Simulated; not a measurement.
# Pb3YNGeCa3, a composed functional: a self-consistent calculation at fixed positions

Program: an electronic-structure code (development build), plane waves with its own PAW datasets. The cell is a stack of two films. It was generated, and needn't be a real material.

## Input

Lengths are in Å, energies in eV and positions fractional. Keys for the starting density, mixing and convergence are left out.

```yaml
crystal:
  lattice:
    - [4.6569, 0.03946, 0.009874]
    - [0.03946, 4.643237, -0.101507]
    - [0.020362, -0.209339, 10.065119]
  atoms:
    - { symbol: Pb, position: [0.509591, 0.648729, 0.142503] }
    - { symbol: Pb, position: [0.501883, 0.161392, 0.378962] }
    - { symbol: Pb, position: [0.987351, 0.10917, 0.123892] }
    - { symbol: "Y", position: [0.96921, 0.66133, 0.397886] }
    - { symbol: "N", position: [0.538321, 0.664422, 0.855976] }
    - { symbol: Ge, position: [0.071839, 0.196406, 0.608533] }
    - { symbol: Ca, position: [0.605973, 0.684175, 0.633913] }
    - { symbol: Ca, position: [0.108949, 0.725036, 0.876265] }
    - { symbol: Ca, position: [0.592154, 0.22077, 0.856574] }
kpoints:
  mp_grid: { grid: [4, 4, 2], shift: [0.5, 0.0, 0.0] }
magnetization:
  spin_polarized: false
scf:
  occupations: { method: fermi_dirac }
  lower_state_search: "off"
hamiltonian:
  pseudopotentials: { kind: paw }
  xc:
    exchange: { pbe: { weight: 1.0, kappa: 1.059, mu: 0.2324 } }
    correlation: lda
total_charge: -2
basis:
  ecutwfc: 420
```

## Result

- Free energy: -50247.0665 eV per cell, -5583.0074 eV per atom (its zero depends on the PAW datasets)
- Energy extrapolated to zero smearing: -50246.9927 eV per cell
- Valence electrons: 104
- k-points at the start of the run: 16
- Spin: not polarised

Electrons near each atom are the smooth valence density's integral over a sphere (radii in Å: Pb 1.40, Y 1.40, N 1.02, Ge 1.40, Ca 1.40). The spheres may overlap, only waves up to 11 Å⁻¹ are summed, and the values aren't ionic charges.

| Atom | Electrons |
|---|---|
| Pb 1 | 12.23 |
| Pb 2 | 12.27 |
| Pb 3 | 12.28 |
| Y 4 | 9.07 |
| N 5 | 4.99 |
| Ge 6 | 13.01 |
| Ca 7 | 8.75 |
| Ca 8 | 8.91 |
| Ca 9 | 8.84 |

Long-wave Fourier components of the smooth valence density, as its integral over the cell times exp(-iG·r), in electrons:

| h k l | d, Å | Re | Im |
|---|---|---|---|
| 0 0 1 | 10.058 | -1.31 | -1.38 |
| 0 0 2 | 5.029 | -0.53 | -2.75 |
| 1 0 0 | 4.656 | -3.00 | 3.00 |
| 0 1 0 | 4.640 | 2.17 | -1.06 |
| 0 1 -1 | 4.283 | -0.56 | 12.2 |
| 1 0 1 | 4.233 | -3.16 | 2.05 |
| 1 0 -1 | 4.218 | -5.38 | -1.09 |
| 0 1 1 | 4.146 | -2.11 | 5.34 |
| 0 1 -2 | 3.485 | 5.75 | 0.57 |
| 1 0 2 | 3.425 | 6.95 | -13.7 |
| 1 0 -2 | 3.409 | 8.93 | 9.36 |
| 0 0 3 | 3.353 | -9.47 | -0.20 |
| 0 1 2 | 3.340 | -2.22 | -5.31 |
| 1 1 0 | 3.315 | 7.00 | -9.36 |

This state isn't known to be the ground state.
